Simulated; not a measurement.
# SnPdMn2N, PBE: a self-consistent calculation at fixed positions

Program: an electronic-structure code (development build), plane waves with its own PAW datasets. The cell is a crystal's, with a point defect. It was generated, and needn't be a real material.

## Input

Lengths are in Å, energies in eV and positions fractional. Keys for the starting density, mixing and convergence are left out.

```yaml
crystal:
  lattice:
    - [3.954747, -0.003332, -0.003406]
    - [-0.003332, 3.865383, -0.002354]
    - [-0.003406, -0.002354, 3.950265]
  atoms:
    - { symbol: Sn, position: [0.987724, 0.067948, 0.998636] }
    - { symbol: Pd, position: [0.013377, 0.460417, 0.50121], spin: 1.0 }
    - { symbol: Mn, position: [0.496611, 0.996508, 0.477256], spin: 4.5 }
    - { symbol: Mn, position: [0.507859, 0.508544, 0.024436], spin: 4.5 }
    - { symbol: "N", position: [0.538006, 0.509222, 0.492675] }
kpoints:
  mp_grid: { grid: [5, 5, 5], shift: [0.0, 0.5, 0.5] }
magnetization:
  spin_polarized: true
scf:
  occupations: { method: fermi_dirac }
hamiltonian:
  pseudopotentials: { kind: paw }
  xc: pbe
basis:
  ecutwfc: 420
```

## Result

- Free energy: -21177.6672 eV per cell, -4235.5334 eV per atom (its zero depends on the PAW datasets)
- Energy extrapolated to zero smearing: -21177.6145 eV per cell
- Valence electrons: 67
- k-points at the start of the run: 63
- Spin: collinear
- Total spin moment of the cell: about 0.3 μB

Electrons near each atom are the smooth valence density's integral over a sphere (radii in Å: Sn 1.40, Pd 1.40, Mn 1.40, N 1.02). The spheres may overlap, only waves up to 11 Å⁻¹ are summed, and the values aren't ionic charges. The spin moments are the program's own, from other spheres that don't overlap.

| Atom | Electrons | Spin moment, μB |
|---|---|---|
| Sn 1 | 12.67 | 0.00 |
| Pd 2 | 18.08 | 0.00 |
| Mn 3 | 15.15 | 2.18 |
| Mn 4 | 15.17 | -1.93 |
| N 5 | 5.26 | -0.01 |

Long-wave Fourier components of the smooth valence density, as its integral over the cell times exp(-iG·r), in electrons:

| h k l | d, Å | Re | Im |
|---|---|---|---|
| 1 0 0 | 3.955 | -4.06 | 0.87 |
| 0 0 1 | 3.950 | -7.77 | -3.57 |
| 0 1 0 | 3.865 | -8.15 | -6.34 |
| 1 0 -1 | 2.797 | -0.37 | -1.81 |
| 1 0 1 | 2.792 | -0.20 | 4.74 |
| 1 -1 0 | 2.767 | -0.61 | 6.73 |
| 0 1 -1 | 2.764 | 0.77 | -0.56 |
| 1 1 0 | 2.762 | -0.71 | -6.78 |
| 0 1 1 | 2.761 | 1.10 | -0.10 |
| 1 -1 -1 | 2.267 | 27.9 | 0.76 |
| 1 -1 1 | 2.266 | 27.8 | 0.29 |
| 1 1 -1 | 2.266 | 28.9 | -0.14 |
| 1 1 1 | 2.261 | 28.4 | -0.60 |
| 2 0 0 | 1.977 | 29.0 | -1.81 |

This state isn't known to be the ground state.
